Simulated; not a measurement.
# Ag4Ge2Cl6, r2SCAN: a self-consistent calculation at fixed positions

Program: an electronic-structure code (development build), plane waves with its own PAW datasets. The cell is a known structure type with other elements put in, at an estimated volume. It was generated, and needn't be a real material.

## Input

Lengths are in Å, energies in eV and positions fractional. Keys for the starting density, mixing and convergence are left out.

```yaml
crystal:
  lattice:
    - [7.055801, 0.0, 0.0]
    - [3.5279, -6.181316, 0.0]
    - [2.24031, 0.0, -6.690916]
  atoms:
    - { symbol: Ag, position: [0.91333, 0.17314, 0.50006] }
    - { symbol: Ag, position: [0.08647, 0.82686, 6.0e-05] }
    - { symbol: Ag, position: [0.26812, 0.49354, 0.49537] }
    - { symbol: Ag, position: [0.76166, 0.50646, 0.99537] }
    - { symbol: Ge, position: [0.61403, 0.82826, 0.47698] }
    - { symbol: Ge, position: [0.44229, 0.17174, 0.97698] }
    - { symbol: Cl, position: [0.3054, 0.1622, 0.35999] }
    - { symbol: Cl, position: [0.4676, 0.8378, 0.85999] }
    - { symbol: Cl, position: [0.63438, 0.50884, 0.36828] }
    - { symbol: Cl, position: [0.14322, 0.49116, 0.86828] }
    - { symbol: Cl, position: [0.9764, 0.8315, 0.37532] }
    - { symbol: Cl, position: [0.8079, 0.1685, 0.87532] }
kpoints:
  mp_grid: { grid: [3, 3, 3], shift: [0.0, 0.0, 0.5] }
magnetization:
  spin_polarized: false
scf:
  occupations: { method: methfessel_paxton, width: 0.0167 }
  lower_state_search: "off"
hamiltonian:
  pseudopotentials: { kind: paw }
  xc: r2scan
basis:
  ecutwfc: 500
```

## Result

- Free energy: -45523.7382 eV per cell, -3793.6449 eV per atom (its zero depends on the PAW datasets)
- Energy extrapolated to zero smearing: -45523.7382 eV per cell
- Valence electrons: 146
- k-points at the start of the run: 10
- Spin: not polarised

Electrons near each atom are the smooth valence density's integral over a sphere (radii in Å: Ag 1.40, Ge 1.40, Cl 1.28). The spheres may overlap, only waves up to 11 Å⁻¹ are summed, and the values aren't ionic charges.

| Atom | Electrons |
|---|---|
| Ag 1 | 18.02 |
| Ag 2 | 18.02 |
| Ag 3 | 18.03 |
| Ag 4 | 18.03 |
| Ge 5 | 12.63 |
| Ge 6 | 12.63 |
| Cl 7 | 6.28 |
| Cl 8 | 6.28 |
| Cl 9 | 6.33 |
| Cl 10 | 6.33 |
| Cl 11 | 6.33 |
| Cl 12 | 6.33 |

Long-wave Fourier components of the smooth valence density, as its integral over the cell times exp(-iG·r), in electrons:

| h k l | d, Å | Re | Im |
|---|---|---|---|
| 0 1 0 | 6.181 | -6.28 | 0.00 |
| 1 0 0 | 5.884 | 7.24 | 3.25 |
| 1 1 0 | 5.884 | 7.24 | 3.25 |
| 1 0 1 | 5.196 | 1.80 | 3.44 |
| 1 1 1 | 5.196 | -1.80 | -3.44 |
| 0 1 1 | 4.540 | 2.89 | 7.89 |
| 0 1 -1 | 4.540 | -2.89 | 7.89 |
| 1 0 -1 | 3.910 | 0.15 | 3.36 |
| 1 1 -1 | 3.910 | -0.15 | -3.36 |
| 1 -1 0 | 3.509 | 1.11 | -0.21 |
| 1 2 0 | 3.509 | 1.11 | -0.21 |
| 0 0 2 | 3.345 | 71.6 | 31.1 |
| 2 1 0 | 3.345 | 77.2 | 11.6 |
| 1 -1 1 | 3.345 | -26.3 | -73.4 |

This state isn't known to be the ground state.
